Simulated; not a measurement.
# Fe2Br2O6N6, a composed functional: a self-consistent calculation at fixed positions

Program: an electronic-structure code (development build), plane waves with its own PAW datasets. The cell is a known structure type with other elements put in, at an estimated volume. It was generated, and needn't be a real material.

## Input

Lengths are in Å, energies in eV and positions fractional. Keys for the starting density, mixing and convergence are left out.

```yaml
crystal:
  lattice:
    - [7.428145, 0.0, 0.0]
    - [-3.714072, 6.432963, 0.0]
    - [0.0, 0.0, 6.257684]
  atoms:
    - { symbol: Fe, position: [0.6667, 0.3333, 0.28987] }
    - { symbol: Fe, position: [0.3334, 0.6667, 0.78987] }
    - { symbol: Br, position: [0.6667, 0.3333, 0.6626] }
    - { symbol: Br, position: [0.3334, 0.6667, 0.1626] }
    - { symbol: O, position: [0.8637, 0.7274, 0.0581] }
    - { symbol: O, position: [0.1363, 0.8637, 0.5581] }
    - { symbol: O, position: [0.2726, 0.1363, 0.0581] }
    - { symbol: O, position: [0.1363, 0.2726, 0.5581] }
    - { symbol: O, position: [0.8637, 0.1363, 0.0581] }
    - { symbol: O, position: [0.7274, 0.8637, 0.5581] }
    - { symbol: "N", position: [0.7935, 0.5869, 0.1828] }
    - { symbol: "N", position: [0.2066, 0.7935, 0.6828] }
    - { symbol: "N", position: [0.4131, 0.2066, 0.1828] }
    - { symbol: "N", position: [0.2065, 0.4131, 0.6828] }
    - { symbol: "N", position: [0.7934, 0.2065, 0.1828] }
    - { symbol: "N", position: [0.5869, 0.7934, 0.6828] }
kpoints:
  mp_grid: { grid: [3, 3, 3], shift: [0.0, 0.0, 0.5] }
magnetization:
  spin_polarized: false
scf:
  occupations: { method: fermi_dirac, width: 0.0921 }
  lower_state_search: "off"
hamiltonian:
  pseudopotentials: { kind: paw }
  xc: { exchange: r2scan, correlation: pbe }
basis:
  ecutwfc: 500
```

## Result

- Free energy: -20261.6139 eV per cell, -1266.3509 eV per atom (its zero depends on the PAW datasets)
- Energy extrapolated to zero smearing: -20261.6130 eV per cell
- Valence electrons: 112
- k-points at the start of the run: 14
- Spin: not polarised

Electrons near each atom are the smooth valence density's integral over a sphere (radii in Å: Fe 1.40, Br 1.40, O 0.95, N 1.02). The spheres may overlap, only waves up to 11 Å⁻¹ are summed, and the values aren't ionic charges.

| Atom | Electrons |
|---|---|
| Fe 1 | 17.05 |
| Fe 2 | 17.05 |
| Br 3 | 6.16 |
| Br 4 | 6.16 |
| O 5 | 5.94 |
| O 6 | 5.94 |
| O 7 | 5.94 |
| O 8 | 5.94 |
| O 9 | 5.94 |
| O 10 | 5.94 |
| N 11 | 5.52 |
| N 12 | 5.52 |
| N 13 | 5.52 |
| N 14 | 5.52 |
| N 15 | 5.52 |
| N 16 | 5.52 |

Long-wave Fourier components of the smooth valence density, as its integral over the cell times exp(-iG·r), in electrons:

| h k l | d, Å | Re | Im |
|---|---|---|---|
| 0 1 0 | 6.433 | -10.3 | 0.00 |
| 1 0 0 | 6.433 | -10.4 | 0.01 |
| 1 -1 0 | 6.433 | -10.4 | 0.01 |
| 0 1 1 | 4.486 | -27.7 | 0.55 |
| 0 1 -1 | 4.486 | 27.7 | 0.55 |
| 1 0 1 | 4.486 | 27.7 | -0.56 |
| 1 0 -1 | 4.486 | -27.7 | -0.55 |
| 1 -1 1 | 4.486 | -27.7 | 0.55 |
| 1 -1 -1 | 4.486 | 27.7 | 0.55 |
| 1 1 0 | 3.714 | 23.4 | -0.01 |
| 1 -2 0 | 3.714 | 23.4 | -0.01 |
| 2 -1 0 | 3.714 | 23.4 | -0.02 |
| 0 2 0 | 3.216 | -34.3 | 0.00 |
| 2 0 0 | 3.216 | -34.3 | 0.01 |

This state isn't known to be the ground state.
